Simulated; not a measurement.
# Rb2Pb2Te6, PBE: a self-consistent calculation at fixed positions

Program: an electronic-structure code (development build), plane waves with its own PAW datasets. The cell is a known structure type with other elements put in, then strained and with its atoms displaced. It was generated, and needn't be a real material.

## Input

Lengths are in Å, energies in eV and positions fractional. Keys for the starting density, mixing and convergence are left out.

```yaml
crystal:
  lattice:
    - [3.794682, 2.175831, 6.098051]
    - [-4.007642, 2.174705, 6.234201]
    - [-0.107455, -4.623777, 6.266672]
  atoms:
    - { symbol: Rb, position: [0.255662, 0.249953, 0.239095] }
    - { symbol: Rb, position: [0.738325, 0.718498, 0.756416] }
    - { symbol: Pb, position: [0.006563, 0.995561, 0.00833] }
    - { symbol: Pb, position: [0.502075, 0.500163, 0.492021] }
    - { symbol: Te, position: [0.752356, 0.674637, 0.317989] }
    - { symbol: Te, position: [0.32148, 0.747324, 0.669695] }
    - { symbol: Te, position: [0.702438, 0.282372, 0.786873] }
    - { symbol: Te, position: [0.809702, 0.171026, 0.286274] }
    - { symbol: Te, position: [0.177731, 0.247, 0.807919] }
    - { symbol: Te, position: [0.258827, 0.802175, 0.187668] }
kpoints:
  mp_grid: { grid: [3, 3, 3], shift: [0.5, 0.5, 0.5] }
magnetization:
  spin_polarized: false
scf:
  occupations: { method: fermi_dirac }
  lower_state_search: "off"
hamiltonian:
  pseudopotentials: { kind: paw }
  xc: pbe
basis:
  ecutwfc: 420
```

## Result

- Free energy: -72218.3873 eV per cell, -7221.8387 eV per atom (its zero depends on the PAW datasets)
- Energy extrapolated to zero smearing: -72218.2673 eV per cell
- Valence electrons: 142
- k-points at the start of the run: 14
- Spin: not polarised

Electrons near each atom are the smooth valence density's integral over a sphere (radii in Å: Rb 1.40, Pb 1.40, Te 1.40). The spheres may overlap, only waves up to 11 Å⁻¹ are summed, and the values aren't ionic charges.

| Atom | Electrons |
|---|---|
| Rb 1 | 7.47 |
| Rb 2 | 7.49 |
| Pb 3 | 12.73 |
| Pb 4 | 12.63 |
| Te 5 | 14.40 |
| Te 6 | 14.31 |
| Te 7 | 14.17 |
| Te 8 | 14.21 |
| Te 9 | 14.40 |
| Te 10 | 14.37 |

Long-wave Fourier components of the smooth valence density, as its integral over the cell times exp(-iG·r), in electrons:

| h k l | d, Å | Re | Im |
|---|---|---|---|
| 0 0 1 | 6.445 | -1.41 | -1.54 |
| 0 1 0 | 6.389 | 0.56 | -0.18 |
| 1 0 0 | 6.266 | -0.30 | 0.92 |
| 1 1 1 | 6.195 | 1.98 | -1.04 |
| 0 1 1 | 5.588 | 36.0 | -20.3 |
| 1 0 1 | 5.430 | 32.4 | -17.7 |
| 1 1 0 | 5.410 | 36.0 | -21.5 |
| 0 1 -1 | 3.919 | 10.3 | -2.60 |
| 1 0 -1 | 3.917 | 13.4 | -1.52 |
| 1 -1 0 | 3.899 | 11.3 | 3.14 |
| 1 1 2 | 3.889 | 9.35 | -8.65 |
| 1 2 1 | 3.858 | 7.20 | -17.1 |
| 2 1 1 | 3.752 | 5.84 | -15.7 |
| 0 1 2 | 3.377 | 22.2 | 0.56 |

This state isn't known to be the ground state.
